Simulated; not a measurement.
# Tl4Ni4Y4, r2SCAN: a self-consistent calculation at fixed positions

Program: an electronic-structure code (development build), plane waves with its own PAW datasets. The cell is a known structure type with other elements put in, then strained and with its atoms displaced. It was generated, and needn't be a real material.

## Input

Lengths are in Å, energies in eV and positions fractional. Keys for the starting density, mixing and convergence are left out.

```yaml
crystal:
  lattice:
    - [6.96687, -0.042104, 0.329748]
    - [-0.026228, 4.513204, 0.013401]
    - [0.355106, 0.023167, 7.566683]
  atoms:
    - { symbol: Tl, position: [0.315228, 0.235324, 0.410631] }
    - { symbol: Tl, position: [0.183902, 0.75602, 0.918167] }
    - { symbol: Tl, position: [0.805746, 0.262148, 0.087394] }
    - { symbol: Tl, position: [0.697813, 0.76673, 0.590412] }
    - { symbol: Ni, position: [0.187817, 0.255024, 0.098887] }
    - { symbol: Ni, position: [0.294971, 0.743676, 0.598159] }
    - { symbol: Ni, position: [0.70181, 0.246325, 0.416555] }
    - { symbol: Ni, position: [0.791469, 0.768119, 0.920436] }
    - { symbol: "Y", position: [0.975167, 0.261805, 0.708081] }
    - { symbol: "Y", position: [0.503391, 0.759271, 0.21124] }
    - { symbol: "Y", position: [0.490401, 0.23669, 0.795385] }
    - { symbol: "Y", position: [0.018204, 0.755748, 0.286777] }
kpoints:
  mp_grid: { grid: [3, 4, 3], shift: [0.5, 0.5, 0.0] }
magnetization:
  spin_polarized: false
scf:
  occupations: { method: fermi_dirac }
  lower_state_search: "off"
hamiltonian:
  pseudopotentials: { kind: paw }
  xc: r2scan
basis:
  ecutwfc: 500
```

## Result

- Free energy: -84657.9375 eV per cell, -7054.8281 eV per atom (its zero depends on the PAW datasets)
- Energy extrapolated to zero smearing: -84657.8137 eV per cell
- Valence electrons: 168
- k-points at the start of the run: 18
- Spin: not polarised

Electrons near each atom are the smooth valence density's integral over a sphere (radii in Å: Tl 1.40, Ni 1.38, Y 1.40). The spheres may overlap, only waves up to 11 Å⁻¹ are summed, and the values aren't ionic charges.

| Atom | Electrons |
|---|---|
| Tl 1 | 11.66 |
| Tl 2 | 11.68 |
| Tl 3 | 11.69 |
| Tl 4 | 11.66 |
| Ni 5 | 17.71 |
| Ni 6 | 17.66 |
| Ni 7 | 17.71 |
| Ni 8 | 17.71 |
| Y 9 | 8.87 |
| Y 10 | 8.90 |
| Y 11 | 8.87 |
| Y 12 | 8.91 |

Long-wave Fourier components of the smooth valence density, as its integral over the cell times exp(-iG·r), in electrons:

| h k l | d, Å | Re | Im |
|---|---|---|---|
| 0 0 1 | 7.541 | 0.86 | -0.90 |
| 1 0 0 | 6.943 | 1.19 | 1.25 |
| 1 0 1 | 5.366 | 19.9 | -0.74 |
| 1 0 -1 | 4.884 | 22.6 | 1.69 |
| 0 1 0 | 4.513 | 3.35 | -0.05 |
| 0 1 1 | 3.884 | -24.7 | 2.43 |
| 0 1 -1 | 3.861 | 24.5 | 1.23 |
| 1 -1 0 | 3.805 | -3.26 | 2.46 |
| 0 0 2 | 3.771 | 18.1 | -3.00 |
| 1 1 0 | 3.763 | 0.12 | 1.71 |
| 2 0 0 | 3.472 | -47.0 | -2.34 |
| 1 -1 1 | 3.462 | 21.3 | -0.42 |
| 1 0 2 | 3.453 | -21.8 | 2.23 |
| 1 1 1 | 3.446 | -23.6 | 0.53 |

This state isn't known to be the ground state.
